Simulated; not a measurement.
# In10Li20Au10, r2SCAN: a self-consistent calculation at fixed positions

Program: an electronic-structure code (development build), plane waves with its own PAW datasets. The cell is a slab in vacuum. It was generated, and needn't be a real material.

## Input

Lengths are in Å, energies in eV and positions fractional. Keys for the starting density, mixing and convergence are left out.

```yaml
crystal:
  lattice:
    - [4.442518, 0.0, 0.0]
    - [2.13665, -3.916415, 0.0]
    - [0.0, 0.0, 54.69710842]
  atoms:
    - { symbol: In, position: [0.287964, 0.332688, 0.20624365] }
    - { symbol: In, position: [0.704391, 0.708752, 0.27553877] }
    - { symbol: In, position: [0.030139, 0.071937, 0.3491977] }
    - { symbol: In, position: [0.394962, 0.444194, 0.41664808] }
    - { symbol: In, position: [0.778599, 0.787236, 0.48890628] }
    - { symbol: In, position: [0.093212, 0.210196, 0.56130438] }
    - { symbol: In, position: [0.482018, 0.562452, 0.63401096] }
    - { symbol: In, position: [0.821144, 0.923059, 0.70398646] }
    - { symbol: In, position: [0.166896, 0.277333, 0.77603612] }
    - { symbol: In, position: [0.53457, 0.624899, 0.84459873] }
    - { symbol: Li, position: [0.289618, 0.288403, 0.15540127] }
    - { symbol: Li, position: [0.623209, 0.693525, 0.22404296] }
    - { symbol: Li, position: [0.02995, 0.064641, 0.29353186] }
    - { symbol: Li, position: [0.373203, 0.413687, 0.36607073] }
    - { symbol: Li, position: [0.749012, 0.782013, 0.43865739] }
    - { symbol: Li, position: [0.03726, 0.19344, 0.50723651] }
    - { symbol: Li, position: [0.398304, 0.57655, 0.57853367] }
    - { symbol: Li, position: [0.815597, 0.925993, 0.65059288] }
    - { symbol: Li, position: [0.16755, 0.271134, 0.72391467] }
    - { symbol: Li, position: [0.549355, 0.642172, 0.79027105] }
    - { symbol: Au, position: [0.975725, 0.952939, 0.18916034] }
    - { symbol: Au, position: [0.320233, 0.383021, 0.25657857] }
    - { symbol: Au, position: [0.671742, 0.7269, 0.33312324] }
    - { symbol: Au, position: [0.044716, 0.114825, 0.40388861] }
    - { symbol: Au, position: [0.409179, 0.501092, 0.47416303] }
    - { symbol: Au, position: [0.804133, 0.845734, 0.54510131] }
    - { symbol: Au, position: [0.184338, 0.160849, 0.6130018] }
    - { symbol: Au, position: [0.493993, 0.577676, 0.68443364] }
    - { symbol: Au, position: [0.819401, 0.972727, 0.75991907] }
    - { symbol: Au, position: [0.214424, 0.324978, 0.82707053] }
    - { symbol: Li, position: [0.623651, 0.612944, 0.1705816] }
    - { symbol: Li, position: [0.980541, 0.000222, 0.24250526] }
    - { symbol: Li, position: [0.351276, 0.369208, 0.31124253] }
    - { symbol: Li, position: [0.706599, 0.751375, 0.3844053] }
    - { symbol: Li, position: [0.093903, 0.120914, 0.45535575] }
    - { symbol: Li, position: [0.43589, 0.49786, 0.52264103] }
    - { symbol: Li, position: [0.722842, 0.890712, 0.59811603] }
    - { symbol: Li, position: [0.137898, 0.231447, 0.66762753] }
    - { symbol: Li, position: [0.4757, 0.630071, 0.73986227] }
    - { symbol: Li, position: [0.855906, 0.990231, 0.80818071] }
kpoints:
  mp_grid: { grid: [5, 5, 1], shift: [0.0, 0.0, 0.0] }
magnetization:
  spin_polarized: false
scf:
  occupations: { method: fermi_dirac, width: 0.07 }
  lower_state_search: "off"
hamiltonian:
  pseudopotentials: { kind: paw }
  xc: r2scan
efield:
  axis: 3
  dipole_correction: true
basis:
  ecutwfc: 500
```

## Result

- Free energy: -191871.9871 eV per cell, -4796.7997 eV per atom (its zero depends on the PAW datasets)
- Energy extrapolated to zero smearing: -191871.8832 eV per cell
- Valence electrons: 380
- k-points at the start of the run: 13
- Spin: not polarised

Electrons near each atom are the smooth valence density's integral over a sphere (radii in Å: In 1.40, Li 1.40, Au 1.40). The spheres may overlap, only waves up to 11 Å⁻¹ are summed, and the values aren't ionic charges.

| Atom | Electrons |
|---|---|
| In 1 | 11.62 |
| In 2 | 11.57 |
| In 3 | 11.58 |
| In 4 | 11.61 |
| In 5 | 11.66 |
| In 6 | 11.60 |
| In 7 | 11.59 |
| In 8 | 11.52 |
| In 9 | 11.66 |
| In 10 | 11.43 |
| Li 11 | 2.44 |
| Li 12 | 2.76 |
| Li 13 | 2.68 |
| Li 14 | 2.76 |
| Li 15 | 2.70 |
| Li 16 | 2.76 |
| Li 17 | 2.73 |
| Li 18 | 2.75 |
| Li 19 | 2.68 |
| Li 20 | 2.83 |
| Au 21 | 17.91 |
| Au 22 | 17.96 |
| Au 23 | 17.91 |
| Au 24 | 17.97 |
| Au 25 | 17.98 |
| Au 26 | 17.92 |
| Au 27 | 17.95 |
| Au 28 | 17.93 |
| Au 29 | 17.96 |
| Au 30 | 17.93 |
| Li 31 | 2.66 |
| Li 32 | 2.86 |
| Li 33 | 2.66 |
| Li 34 | 2.77 |
| Li 35 | 2.76 |
| Li 36 | 2.75 |
| Li 37 | 3.01 |
| Li 38 | 2.76 |
| Li 39 | 2.71 |
| Li 40 | 2.81 |

Long-wave Fourier components of the smooth valence density, as its integral over the cell times exp(-iG·r), in electrons:

| h k l | d, Å | Re | Im |
|---|---|---|---|
| 0 0 1 | 54.697 | -134 | 8.74 |
| 0 0 2 | 27.349 | -82.1 | 10.5 |
| 0 0 3 | 18.232 | -26.0 | 4.21 |
| 0 0 4 | 13.674 | 20.7 | -5.04 |
| 0 0 5 | 10.939 | 41.4 | -13.0 |
| 0 0 6 | 9.116 | 19.1 | -9.59 |
| 0 0 7 | 7.814 | -10.1 | 5.61 |
| 0 0 8 | 6.837 | -17.7 | 12.0 |
| 0 0 9 | 6.077 | -13.0 | 7.05 |
| 0 0 10 | 5.470 | -6.22 | 11.4 |
| 0 0 11 | 4.973 | 4.80 | -11.0 |
| 0 0 12 | 4.558 | 27.8 | -31.5 |
| 0 0 13 | 4.207 | 13.5 | -45.8 |
| 0 1 0 | 3.916 | -3.55 | -4.47 |

This state isn't known to be the ground state.
